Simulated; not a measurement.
# RbF3V, a composed functional: a self-consistent calculation at fixed positions

Program: an electronic-structure code (development build), plane waves with its own PAW datasets. The cell is strained, with displaced atoms. It was generated, and needn't be a real material.

## Input

Lengths are in Å, energies in eV and positions fractional. Keys for the starting density, mixing and convergence are left out.

```yaml
crystal:
  lattice:
    - [4.282642, 0.023224, 0.129039]
    - [0.023224, 4.154067, 0.016606]
    - [0.129039, 0.016606, 3.959268]
  atoms:
    - { symbol: Rb, position: [0.967146, 0.014246, 0.079328] }
    - { symbol: F, position: [0.507983, 0.445232, 0.968907] }
    - { symbol: F, position: [0.053278, 0.494477, 0.508703] }
    - { symbol: F, position: [0.496027, 0.975485, 0.521574] }
    - { symbol: V, position: [0.529019, 0.522351, 0.538772], spin: 2.0 }
kpoints:
  mp_grid: { grid: [3, 3, 3], shift: [0, 0, 0] }
magnetization:
  spin_polarized: true
scf:
  occupations: { method: fermi_dirac, width: 0.029 }
hamiltonian:
  pseudopotentials: { kind: paw }
  xc: { exchange: pbe, correlation: pbe, exx: { coeff: 0.189 } }
basis:
  ecutwfc: 420
```

## Result

The hybrid ran on the mesh above. Its free energy and density were then corrected to a 4×4×5 mesh, by adding the change that a PBE run showed between the two meshes.

- Free energy: -8610.3399 eV per cell, -1722.0680 eV per atom (its zero depends on the PAW datasets)
- Valence electrons: 43
- k-points at the start of the run: 14
- Spin: collinear
- Total spin moment of the cell: about 3.0 μB

Electrons near each atom are the smooth valence density's integral over a sphere (radii in Å: Rb 1.40, F 0.96, V 1.40). The spheres may overlap, only waves up to 11 Å⁻¹ are summed, and the values aren't ionic charges. The spin moments are the program's own, from other spheres that don't overlap.

| Atom | Electrons | Spin moment, μB |
|---|---|---|
| Rb 1 | 7.52 | 0.01 |
| F 2 | 6.86 | 0.05 |
| F 3 | 6.76 | 0.02 |
| F 4 | 6.80 | 0.03 |
| V 5 | 12.99 | 1.88 |

Long-wave Fourier components of the smooth valence density, as its integral over the cell times exp(-iG·r), in electrons:

| h k l | d, Å | Re | Im |
|---|---|---|---|
| 1 0 0 | 4.276 | -10.8 | 1.12 |
| 0 1 0 | 4.154 | -10.1 | -0.48 |
| 0 0 1 | 3.954 | -10.8 | 2.06 |
| 1 0 1 | 2.998 | 6.57 | -4.00 |
| 1 1 0 | 2.995 | 6.66 | 0.06 |
| 1 -1 0 | 2.964 | 6.76 | 1.44 |
| 0 1 1 | 2.875 | 6.20 | -8.26 |
| 0 1 -1 | 2.853 | 6.57 | 0.51 |
| 1 0 -1 | 2.816 | 5.90 | 6.62 |
| 1 1 1 | 2.446 | 10.4 | 3.60 |
| 1 -1 1 | 2.416 | 9.73 | -2.76 |
| 1 1 -1 | 2.333 | 8.93 | 2.91 |
| 1 -1 -1 | 2.329 | 8.15 | -3.48 |
| 2 0 0 | 2.138 | 19.9 | -4.30 |

This state isn't known to be the ground state.
